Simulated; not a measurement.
# RbF, a composed functional: a self-consistent calculation at fixed positions

Program: an electronic-structure code (development build), plane waves with its own PAW datasets. The cell is a known structure type with other elements put in, at an estimated volume. It was generated, and needn't be a real material.

## Input

Lengths are in Å, energies in eV and positions fractional. Keys for the starting density, mixing and convergence are left out.

```yaml
crystal:
  lattice:
    - [0.0, 2.98046, 2.98046]
    - [2.98046, 0.0, 2.98046]
    - [2.98046, 2.98046, 0.0]
  atoms:
    - { symbol: Rb, position: [0.0, 0.0, 0.0] }
    - { symbol: F, position: [0.5, 0.5, 0.5] }
kpoints:
  mp_grid: { grid: [5, 5, 5], shift: [0.0, 0.0, 0.0] }
magnetization:
  spin_polarized: false
scf:
  occupations: { method: fermi_dirac }
  lower_state_search: "off"
hamiltonian:
  pseudopotentials: { kind: paw }
  xc: { exchange: r2scan, correlation: pbesol }
basis:
  ecutwfc: 500
```

## Result

- Free energy: -4098.6516 eV per cell, -2049.3258 eV per atom (its zero depends on the PAW datasets)
- Energy extrapolated to zero smearing: -4098.6516 eV per cell
- Valence electrons: 16
- k-points at the start of the run: 10
- Spin: not polarised

Electrons near each atom are the smooth valence density's integral over a sphere (radii in Å: Rb 1.40, F 0.96). The spheres may overlap, only waves up to 11 Å⁻¹ are summed, and the values aren't ionic charges.

| Atom | Electrons |
|---|---|
| Rb 1 | 7.46 |
| F 2 | 6.71 |

Long-wave Fourier components of the smooth valence density, as its integral over the cell times exp(-iG·r), in electrons:

| h k l | d, Å | Re | Im |
|---|---|---|---|
| 0 0 1 | 3.442 | -1.12 | 0.00 |
| 0 1 0 | 3.442 | -1.12 | 0.00 |
| 1 0 0 | 3.442 | -1.12 | 0.00 |
| 1 1 1 | 3.442 | -1.12 | 0.00 |
| 0 1 1 | 2.981 | 9.80 | 0.00 |
| 1 0 1 | 2.981 | 9.80 | 0.00 |
| 1 1 0 | 2.981 | 9.80 | 0.00 |
| 0 1 -1 | 2.107 | 6.35 | 0.00 |
| 1 0 -1 | 2.107 | 6.35 | 0.00 |
| 1 1 2 | 2.107 | 6.35 | 0.00 |
| 1 2 1 | 2.107 | 6.35 | 0.00 |
| 1 -1 0 | 2.107 | 6.35 | 0.00 |
| 2 1 1 | 2.107 | 6.35 | 0.00 |
| 0 1 2 | 1.797 | -2.22 | 0.00 |

This state isn't known to be the ground state.
